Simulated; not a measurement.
# YbSi2Au2, a composed functional: a self-consistent calculation at fixed positions

Program: an electronic-structure code (development build), plane waves with its own PAW datasets. The cell is a known structure type with other elements put in, at an estimated volume. It was generated, and needn't be a real material.

## Input

Lengths are in Å, energies in eV and positions fractional. Keys for the starting density, mixing and convergence are left out.

```yaml
crystal:
  lattice:
    - [0.0, 4.254671, 0.0]
    - [4.254671, 0.0, 0.0]
    - [2.127335, 2.127335, -5.037775]
  atoms:
    - { symbol: Yb, position: [0.0, 0.0, 0.0] }
    - { symbol: Si, position: [0.39, 0.39, 0.22] }
    - { symbol: Si, position: [0.61, 0.61, 0.78] }
    - { symbol: Au, position: [0.75, 0.25, 0.5] }
    - { symbol: Au, position: [0.25, 0.75, 0.5] }
kpoints:
  mp_grid: { grid: [5, 5, 4], shift: [0.5, 0.5, 0.0] }
magnetization:
  spin_polarized: false
scf:
  occupations: { method: fermi_dirac, width: 0.0208 }
  lower_state_search: "off"
hamiltonian:
  pseudopotentials: { kind: paw }
  xc: { exchange: { b88: 0.71, pbe: 0.29 }, correlation: vwn5 }
basis:
  ecutwfc: 420
```

## Result

- Free energy: -41752.3084 eV per cell, -8350.4617 eV per atom (its zero depends on the PAW datasets)
- Energy extrapolated to zero smearing: -41752.3070 eV per cell
- Valence electrons: 70
- k-points at the start of the run: 33
- Spin: not polarised

Electrons near each atom are the smooth valence density's integral over a sphere (radii in Å: Yb 1.40, Si 1.40, Au 1.40). The spheres may overlap, only waves up to 11 Å⁻¹ are summed, and the values aren't ionic charges.

| Atom | Electrons |
|---|---|
| Yb 1 | 22.07 |
| Si 2 | 3.71 |
| Si 3 | 3.71 |
| Au 4 | 18.09 |
| Au 5 | 18.09 |

Long-wave Fourier components of the smooth valence density, as its integral over the cell times exp(-iG·r), in electrons:

| h k l | d, Å | Re | Im |
|---|---|---|---|
| 0 0 1 | 5.038 | -10.2 | 0.00 |
| 0 1 0 | 3.920 | 15.8 | 0.00 |
| 0 1 1 | 3.920 | 15.8 | 0.00 |
| 1 0 0 | 3.920 | 15.8 | 0.00 |
| 1 0 1 | 3.920 | 15.8 | 0.00 |
| 1 1 1 | 3.009 | -4.84 | 0.00 |
| 1 -1 0 | 3.009 | -4.84 | 0.00 |
| 0 1 2 | 2.636 | 15.7 | 0.00 |
| 0 1 -1 | 2.636 | 15.8 | 0.00 |
| 1 0 2 | 2.636 | 15.7 | 0.00 |
| 1 0 -1 | 2.636 | 15.8 | 0.00 |
| 1 1 0 | 2.583 | 35.5 | 0.00 |
| 1 1 2 | 2.583 | 35.5 | 0.00 |
| 1 -1 1 | 2.583 | 35.5 | 0.00 |

This state isn't known to be the ground state.
